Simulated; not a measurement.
# Au2Yb2Sb2, r2SCAN: a self-consistent calculation at fixed positions

Program: an electronic-structure code (development build), plane waves with its own PAW datasets. The cell is strained, with displaced atoms. It was generated, and needn't be a real material.

## Input

Lengths are in Å, energies in eV and positions fractional. Keys for the starting density, mixing and convergence are left out.

```yaml
crystal:
  lattice:
    - [4.618477, -0.18443, -0.073446]
    - [-2.468959, 4.21291, 0.039999]
    - [-0.122408, 0.006305, 7.587577]
  atoms:
    - { symbol: Au, position: [0.326335, 0.667739, 0.043948] }
    - { symbol: Au, position: [0.664313, 0.338372, 0.541015] }
    - { symbol: Yb, position: [0.998241, 0.005451, 0.246012] }
    - { symbol: Yb, position: [0.998708, 0.998443, 0.745426] }
    - { symbol: Sb, position: [0.336253, 0.6751, 0.483099] }
    - { symbol: Sb, position: [0.663957, 0.334931, 0.967231] }
kpoints:
  mp_grid: { grid: [5, 5, 3], shift: [0.5, 0.5, 0.5] }
magnetization:
  spin_polarized: true
scf:
  occupations: { method: fermi_dirac }
hamiltonian:
  pseudopotentials: { kind: paw }
  xc: r2scan
basis:
  ecutwfc: 500
```

## Result

- Free energy: -66942.1912 eV per cell, -11157.0319 eV per atom (its zero depends on the PAW datasets)
- Energy extrapolated to zero smearing: -66942.1337 eV per cell
- Valence electrons: 116
- k-points at the start of the run: 38
- Spin: collinear, with every site's spin moment under 0.01 μB

Electrons near each atom are the smooth valence density's integral over a sphere (radii in Å: Au 1.40, Yb 1.40, Sb 1.40). The spheres may overlap, only waves up to 11 Å⁻¹ are summed, and the values aren't ionic charges.

| Atom | Electrons |
|---|---|
| Au 1 | 17.96 |
| Au 2 | 17.98 |
| Yb 3 | 22.03 |
| Yb 4 | 22.05 |
| Sb 5 | 13.26 |
| Sb 6 | 13.26 |

Long-wave Fourier components of the smooth valence density, as the integral over the cell of the density times exp(-iG·r), in electrons:

| h k l | d, Å | Re | Im |
|---|---|---|---|
| 0 0 1 | 7.585 | -0.37 | 1.03 |
| 1 -1 0 | 4.160 | 12.5 | -0.22 |
| 0 1 0 | 4.111 | 12.7 | 0.16 |
| 1 0 0 | 3.890 | 12.5 | -0.05 |
| 0 0 2 | 3.792 | 6.87 | -9.74 |
| 1 -1 -1 | 3.693 | -10.5 | 5.16 |
| 0 1 -1 | 3.615 | -8.22 | 5.27 |
| 0 1 1 | 3.614 | 8.05 | 4.17 |
| 1 -1 1 | 3.604 | 9.28 | 5.16 |
| 1 0 -1 | 3.500 | 9.43 | -4.81 |
| 1 0 1 | 3.424 | -7.89 | -5.88 |
| 1 -1 -2 | 2.844 | -51.1 | -2.54 |
| 0 1 -2 | 2.788 | -50.3 | -0.39 |
| 0 1 2 | 2.787 | -46.9 | 2.53 |

This state isn't known to be the ground state.
